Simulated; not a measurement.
# Ba2Zr2F12, r2SCAN: a self-consistent calculation at fixed positions

Program: an electronic-structure code (development build), plane waves with its own PAW datasets. The cell is strained, with displaced atoms. It was generated, and needn't be a real material.

## Input

Lengths are in Å, energies in eV and positions fractional. Keys for the starting density, mixing and convergence are left out.

```yaml
crystal:
  lattice:
    - [3.977422, 5.768976, -0.047159]
    - [3.701812, -5.582575, 0.107427]
    - [-0.043241, 0.075013, -5.566446]
  atoms:
    - { symbol: Ba, position: [0.263153, 0.767257, 0.575568] }
    - { symbol: Ba, position: [0.726877, 0.244342, 0.401591] }
    - { symbol: Zr, position: [0.257257, 0.274899, 0.036566] }
    - { symbol: Zr, position: [0.756323, 0.724524, 0.024087] }
    - { symbol: F, position: [0.459998, 0.583504, 0.872605] }
    - { symbol: F, position: [0.038318, 0.915476, 0.849265] }
    - { symbol: F, position: [0.570531, 0.441116, 0.128051] }
    - { symbol: F, position: [0.950824, 0.084334, 0.114977] }
    - { symbol: F, position: [0.697358, 0.94879, 0.762028] }
    - { symbol: F, position: [0.829931, 0.604051, 0.713879] }
    - { symbol: F, position: [0.918105, 0.672005, 0.279297] }
    - { symbol: F, position: [0.576524, 0.86033, 0.277278] }
    - { symbol: F, position: [0.319633, 0.047727, 0.237161] }
    - { symbol: F, position: [0.165804, 0.433949, 0.236753] }
    - { symbol: F, position: [0.096237, 0.307476, 0.76974] }
    - { symbol: F, position: [0.453047, 0.148659, 0.733286] }
kpoints:
  mp_grid: { grid: [3, 3, 3], shift: [0.5, 0.0, 0.0] }
magnetization:
  spin_polarized: false
scf:
  occupations: { method: fermi_dirac }
  lower_state_search: "off"
hamiltonian:
  pseudopotentials: { kind: paw }
  xc: r2scan
basis:
  ecutwfc: 500
```

## Result

- Free energy: -30063.7597 eV per cell, -1878.9850 eV per atom (its zero depends on the PAW datasets)
- Energy extrapolated to zero smearing: -30063.7597 eV per cell
- Valence electrons: 128
- k-points at the start of the run: 14
- Spin: not polarised

Electrons near each atom are the smooth valence density's integral over a sphere (radii in Å: Ba 1.40, Zr 1.40, F 0.96). The spheres may overlap, only waves up to 11 Å⁻¹ are summed, and the values aren't ionic charges.

| Atom | Electrons |
|---|---|
| Ba 1 | 7.34 |
| Ba 2 | 7.36 |
| Zr 3 | 10.61 |
| Zr 4 | 10.30 |
| F 5 | 6.81 |
| F 6 | 6.78 |
| F 7 | 6.88 |
| F 8 | 6.80 |
| F 9 | 6.72 |
| F 10 | 6.77 |
| F 11 | 6.79 |
| F 12 | 6.76 |
| F 13 | 6.76 |
| F 14 | 6.87 |
| F 15 | 6.77 |
| F 16 | 6.73 |

Long-wave Fourier components of the smooth valence density, as its integral over the cell times exp(-iG·r), in electrons:

| h k l | d, Å | Re | Im |
|---|---|---|---|
| 1 0 0 | 6.503 | -0.86 | 2.73 |
| 0 1 0 | 6.215 | 2.01 | 1.88 |
| 1 -1 0 | 5.669 | 20.0 | -1.43 |
| 0 0 1 | 5.564 | 21.9 | -2.96 |
| 1 0 1 | 4.232 | 0.81 | -0.55 |
| 1 0 -1 | 4.224 | 1.92 | -1.83 |
| 0 1 -1 | 4.206 | 0.93 | -6.34 |
| 0 1 1 | 4.088 | -6.42 | -0.29 |
| 1 -1 1 | 4.027 | 34.7 | 5.98 |
| 1 -1 -1 | 3.917 | 35.2 | 2.28 |
| 1 1 0 | 3.836 | -19.9 | 1.40 |
| 2 -1 0 | 3.458 | 9.94 | 2.62 |
| 1 -2 0 | 3.326 | -12.5 | 0.00 |
| 2 0 0 | 3.252 | -2.79 | -1.70 |

This state isn't known to be the ground state.
